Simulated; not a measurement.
# Be2NiCo3, PBE: a self-consistent calculation at fixed positions

Program: an electronic-structure code (development build), plane waves with its own PAW datasets. The cell is a crystal's, with a point defect. It was generated, and needn't be a real material.

## Input

Lengths are in Å, energies in eV and positions fractional. Keys for the starting density, mixing and convergence are left out.

```yaml
crystal:
  lattice:
    - [0.034828, 2.969662, 3.036843]
    - [3.061339, -0.004929, 3.0766]
    - [3.020587, 2.968667, 0.035823]
  atoms:
    - { symbol: Be, position: [0.95933, 0.029221, 0.995609] }
    - { symbol: Be, position: [0.175006, 0.329088, 0.290305] }
    - { symbol: Ni, position: [0.643811, 0.664255, 0.571101] }
    - { symbol: Co, position: [0.120309, 0.654932, 0.664645] }
    - { symbol: Co, position: [0.584563, 0.586875, 0.134714] }
    - { symbol: Co, position: [0.68846, 0.110554, 0.591516] }
kpoints:
  mp_grid: { grid: [5, 5, 5], shift: [0.0, 0.0, 0.0] }
magnetization:
  spin_polarized: false
scf:
  occupations: { method: fermi_dirac }
  lower_state_search: "off"
hamiltonian:
  pseudopotentials: { kind: paw }
  xc: pbe
basis:
  ecutwfc: 420
```

## Result

- Free energy: -21399.8088 eV per cell, -3566.6348 eV per atom (its zero depends on the PAW datasets)
- Energy extrapolated to zero smearing: -21399.7207 eV per cell
- Valence electrons: 73
- k-points at the start of the run: 63
- Spin: not polarised

Electrons near each atom are the smooth valence density's integral over a sphere (radii in Å: Be 1.31, Ni 1.38, Co 1.39). The spheres may overlap, only waves up to 11 Å⁻¹ are summed, and the values aren't ionic charges.

| Atom | Electrons |
|---|---|
| Be 1 | 2.20 |
| Be 2 | 2.38 |
| Ni 3 | 19.07 |
| Co 4 | 18.33 |
| Co 5 | 18.08 |
| Co 6 | 18.43 |

Long-wave Fourier components of the smooth valence density, as its integral over the cell times exp(-iG·r), in electrons:

| h k l | d, Å | Re | Im |
|---|---|---|---|
| 0 1 0 | 3.509 | -15.9 | 21.2 |
| 1 1 1 | 3.501 | -16.1 | -15.4 |
| 1 0 0 | 3.449 | -14.7 | 21.0 |
| 0 0 1 | 3.447 | -21.7 | 14.3 |
| 1 1 0 | 3.038 | 7.01 | 0.75 |
| 0 1 1 | 3.023 | -9.97 | -0.16 |
| 1 0 1 | 2.972 | 0.91 | -0.94 |
| 1 2 1 | 2.170 | -4.35 | 3.57 |
| 0 1 -1 | 2.126 | -0.22 | -7.33 |
| 2 1 1 | 2.123 | -3.42 | 6.95 |
| 1 -1 0 | 2.121 | 2.30 | 4.26 |
| 1 1 2 | 2.117 | -1.71 | -12.0 |
| 1 0 -1 | 2.117 | -1.04 | -16.3 |
| 1 2 0 | 1.841 | 9.41 | 11.5 |

This state isn't known to be the ground state.
